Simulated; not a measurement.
# Cu2FeSnS4, r2SCAN: a self-consistent calculation at fixed positions

Program: an electronic-structure code (development build), plane waves with its own PAW datasets. The cell is strained, with displaced atoms. It was generated, and needn't be a real material.

## Input

Lengths are in Å, energies in eV and positions fractional. Keys for the starting density, mixing and convergence are left out.

```yaml
crystal:
  lattice:
    - [-0.007192, 5.51442, -0.162927]
    - [5.194786, -0.007192, 0.076806]
    - [2.51821, 2.913955, -5.141756]
  atoms:
    - { symbol: Cu, position: [0.747924, 0.244406, 0.496971] }
    - { symbol: Cu, position: [0.249103, 0.756963, 0.500218] }
    - { symbol: Fe, position: [0.003864, 0.003394, 0.003] }
    - { symbol: Sn, position: [0.494688, 0.498082, 0.008288] }
    - { symbol: S, position: [0.626524, 0.623271, 0.261179] }
    - { symbol: S, position: [0.377172, 0.885463, 0.742978] }
    - { symbol: S, position: [0.115672, 0.113572, 0.258088] }
    - { symbol: S, position: [0.878871, 0.367036, 0.740155] }
kpoints:
  mp_grid: { grid: [4, 4, 4], shift: [0.0, 0.5, 0.0] }
magnetization:
  spin_polarized: true
scf:
  occupations: { method: cold, width: 0.19 }
hamiltonian:
  pseudopotentials: { kind: paw }
  xc: r2scan
basis:
  ecutwfc: 500
```

## Result

- Free energy: -27413.4827 eV per cell, -3426.6853 eV per atom (its zero depends on the PAW datasets)
- Energy extrapolated to zero smearing: -27413.4827 eV per cell
- Valence electrons: 92
- k-points at the start of the run: 32
- Spin: collinear
- Total spin moment of the cell: about 4.0 μB

Electrons near each atom are the smooth valence density's integral over a sphere (radii in Å: Cu 1.40, Fe 1.40, Sn 1.40, S 1.32). The spheres may overlap, only waves up to 11 Å⁻¹ are summed, and the values aren't ionic charges. The spin moments are the program's own, from other spheres that don't overlap.

| Atom | Electrons | Spin moment, μB |
|---|---|---|
| Cu 1 | 18.99 | 0.09 |
| Cu 2 | 18.86 | 0.09 |
| Fe 3 | 15.67 | 3.12 |
| Sn 4 | 12.59 | 0.00 |
| S 5 | 5.61 | 0.06 |
| S 6 | 5.64 | 0.07 |
| S 7 | 5.69 | 0.06 |
| S 8 | 5.59 | 0.06 |

Long-wave Fourier components of the smooth valence density, as the integral over the cell of the density times exp(-iG·r), in electrons:

| h k l | d, Å | Re | Im |
|---|---|---|---|
| 0 0 1 | 5.090 | -10.3 | -1.12 |
| 1 0 1 | 4.972 | 3.57 | -0.69 |
| 1 0 0 | 4.724 | 3.02 | -0.51 |
| 0 1 0 | 4.682 | 4.77 | -0.58 |
| 0 1 1 | 4.572 | 1.90 | 0.04 |
| 1 -1 0 | 3.780 | -9.63 | -0.33 |
| 1 1 1 | 3.776 | -9.64 | -1.17 |
| 1 -1 1 | 3.131 | 49.5 | -11.2 |
| 1 1 2 | 3.062 | 48.9 | 10.2 |
| 1 1 0 | 3.003 | 48.8 | -10.6 |
| 1 0 2 | 2.971 | 2.41 | -0.38 |
| 1 -1 -1 | 2.947 | 48.2 | 11.1 |
| 0 1 -1 | 2.880 | 2.20 | -0.60 |
| 1 0 -1 | 2.813 | 3.01 | -0.69 |

This state isn't known to be the ground state.
